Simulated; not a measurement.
# La2Au4Sn4, a composed functional: a self-consistent calculation at fixed positions

Program: an electronic-structure code (development build), plane waves with its own PAW datasets. The cell is a known structure type with other elements put in, at an estimated volume, with no exact symmetry. It was generated, and needn't be a real material.

## Input

Lengths are in Å, energies in eV and positions fractional. Keys for the starting density, mixing and convergence are left out.

```yaml
crystal:
  lattice:
    - [4.81162926, 0.02113819, 0.00949687]
    - [0.02113819, 4.9542933, -0.00763645]
    - [0.02221448, -0.01786369, 11.62967663]
  atoms:
    - { symbol: La, position: [0.28961, 0.276739, 0.724498] }
    - { symbol: La, position: [0.785956, 0.726972, 0.241608] }
    - { symbol: Au, position: [0.217921, 0.272724, 0.127483] }
    - { symbol: Au, position: [0.70929, 0.752646, 0.887707] }
    - { symbol: Au, position: [0.72977, 0.190214, 0.50646] }
    - { symbol: Au, position: [0.234435, 0.755369, 0.517388] }
    - { symbol: Sn, position: [0.272101, 0.238948, 0.389407] }
    - { symbol: Sn, position: [0.706405, 0.768242, 0.6264] }
    - { symbol: Sn, position: [0.794397, 0.267518, 0.002901] }
    - { symbol: Sn, position: [0.223986, 0.706692, 0.983891] }
kpoints:
  mp_grid: { grid: [4, 4, 2], shift: [0.5, 0.5, 0.0] }
magnetization:
  spin_polarized: false
scf:
  occupations: { method: fermi_dirac, width: 0.0622 }
  lower_state_search: "off"
hamiltonian:
  pseudopotentials: { kind: paw }
  xc: { exchange: rpbe, correlation: lda }
basis:
  ecutwfc: 420
```

## Result

- Free energy: -90037.4129 eV per cell, -9003.7413 eV per atom (its zero depends on the PAW datasets)
- Energy extrapolated to zero smearing: -90037.3770 eV per cell
- Valence electrons: 154
- k-points at the start of the run: 16
- Spin: not polarised

Electrons near each atom are the smooth valence density's integral over a sphere (radii in Å: La 1.40, Au 1.40, Sn 1.40). The spheres may overlap, only waves up to 11 Å⁻¹ are summed, and the values aren't ionic charges.

| Atom | Electrons |
|---|---|
| La 1 | 8.14 |
| La 2 | 8.10 |
| Au 3 | 17.95 |
| Au 4 | 17.96 |
| Au 5 | 17.98 |
| Au 6 | 17.93 |
| Sn 7 | 12.29 |
| Sn 8 | 12.41 |
| Sn 9 | 12.36 |
| Sn 10 | 12.36 |

Long-wave Fourier components of the smooth valence density, as its integral over the cell times exp(-iG·r), in electrons:

| h k l | d, Å | Re | Im |
|---|---|---|---|
| 0 0 1 | 11.630 | -3.89 | 3.45 |
| 0 0 2 | 5.815 | 44.6 | -6.81 |
| 0 1 0 | 4.954 | -0.10 | 0.84 |
| 1 0 0 | 4.811 | -1.15 | -0.85 |
| 0 1 -1 | 4.563 | 11.9 | -0.04 |
| 0 1 1 | 4.553 | -37.4 | 3.92 |
| 1 0 1 | 4.452 | -11.7 | -5.81 |
| 1 0 -1 | 4.440 | 27.2 | 11.6 |
| 0 0 3 | 3.877 | -12.1 | 9.98 |
| 0 1 -2 | 3.777 | 13.6 | -0.50 |
| 0 1 2 | 3.765 | -5.91 | 1.84 |
| 1 0 2 | 3.714 | -5.86 | -3.95 |
| 1 0 -2 | 3.700 | 11.7 | 5.12 |
| 1 1 0 | 3.467 | -11.9 | 5.33 |

This state isn't known to be the ground state.
